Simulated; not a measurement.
# Yb6Sn10, r2SCAN: a self-consistent calculation at fixed positions

Program: an electronic-structure code (development build), plane waves with its own PAW datasets. The cell is a slab in vacuum. It was generated, and needn't be a real material.

## Input

Lengths are in Å, energies in eV and positions fractional. Keys for the starting density, mixing and convergence are left out.

```yaml
crystal:
  lattice:
    - [6.649523, 0.0, 0.0]
    - [0.043007, -10.603941, 0.0]
    - [0.0, 0.0, 17.288985]
  atoms:
    - { symbol: Yb, position: [0.31017, 0.751053, 0.355497] }
    - { symbol: Yb, position: [0.916754, 0.262579, 0.073973] }
    - { symbol: Yb, position: [0.403129, 0.022601, 0.147362] }
    - { symbol: Yb, position: [0.91265, 0.489644, 0.293111] }
    - { symbol: Yb, position: [0.894251, 0.976494, 0.282928] }
    - { symbol: Yb, position: [0.365308, 0.514692, 0.140019] }
    - { symbol: Sn, position: [0.115089, 0.735032, 0.182788] }
    - { symbol: Sn, position: [0.152051, 0.264511, 0.241644] }
    - { symbol: Sn, position: [0.43771, 0.264167, 0.036329] }
    - { symbol: Sn, position: [0.616167, 0.754243, 0.022595] }
    - { symbol: Sn, position: [0.873627, 0.544888, 0.082775] }
    - { symbol: Sn, position: [0.337694, 0.018552, 0.316226] }
    - { symbol: Sn, position: [0.359903, 0.454186, 0.332938] }
    - { symbol: Sn, position: [0.88039, 0.945626, 0.101158] }
    - { symbol: Sn, position: [0.646917, 0.77024, 0.202975] }
    - { symbol: Sn, position: [0.619375, 0.247232, 0.20855] }
kpoints:
  mp_grid: { grid: [3, 2, 1], shift: [0.5, 0.0, 0.0] }
magnetization:
  spin_polarized: false
scf:
  occupations: { method: gaussian, width: 0.0247 }
  lower_state_search: standard
hamiltonian:
  pseudopotentials: { kind: paw }
  xc: r2scan
basis:
  ecutwfc: 500
```

## Result

- Free energy: -143221.8604 eV per cell, -8951.3663 eV per atom (its zero depends on the PAW datasets)
- Energy extrapolated to zero smearing: -143221.8573 eV per cell
- Valence electrons: 284
- k-points at the start of the run: 4
- Spin: not polarised

Electrons near each atom are the smooth valence density's integral over a sphere (radii in Å: Yb 1.40, Sn 1.40). The spheres may overlap, only waves up to 11 Å⁻¹ are summed, and the values aren't ionic charges.

| Atom | Electrons |
|---|---|
| Yb 1 | 22.00 |
| Yb 2 | 21.98 |
| Yb 3 | 22.03 |
| Yb 4 | 21.97 |
| Yb 5 | 21.99 |
| Yb 6 | 21.97 |
| Sn 7 | 12.26 |
| Sn 8 | 12.25 |
| Sn 9 | 12.18 |
| Sn 10 | 12.11 |
| Sn 11 | 12.19 |
| Sn 12 | 12.28 |
| Sn 13 | 12.22 |
| Sn 14 | 12.23 |
| Sn 15 | 12.24 |
| Sn 16 | 12.21 |

Long-wave Fourier components of the smooth valence density, as its integral over the cell times exp(-iG·r), in electrons:

| h k l | d, Å | Re | Im |
|---|---|---|---|
| 0 0 1 | 17.289 | 76.2 | -209 |
| 0 1 0 | 10.604 | -3.15 | 3.44 |
| 0 1 1 | 9.039 | 3.95 | -21.9 |
| 0 1 -1 | 9.039 | -7.92 | -19.1 |
| 0 0 2 | 8.645 | -67.0 | -56.3 |
| 0 1 2 | 6.700 | -31.7 | -10.7 |
| 0 1 -2 | 6.700 | 13.3 | -6.65 |
| 1 0 0 | 6.649 | -3.29 | -12.9 |
| 1 0 1 | 6.206 | -23.5 | 22.0 |
| 1 0 -1 | 6.206 | 11.9 | 30.2 |
| 0 0 3 | 5.763 | 20.9 | -15.5 |
| 1 1 0 | 5.644 | -2.35 | -3.06 |
| 1 -1 0 | 5.623 | -11.2 | 16.0 |
| 1 1 1 | 5.365 | -14.1 | -1.47 |

This state isn't known to be the ground state.
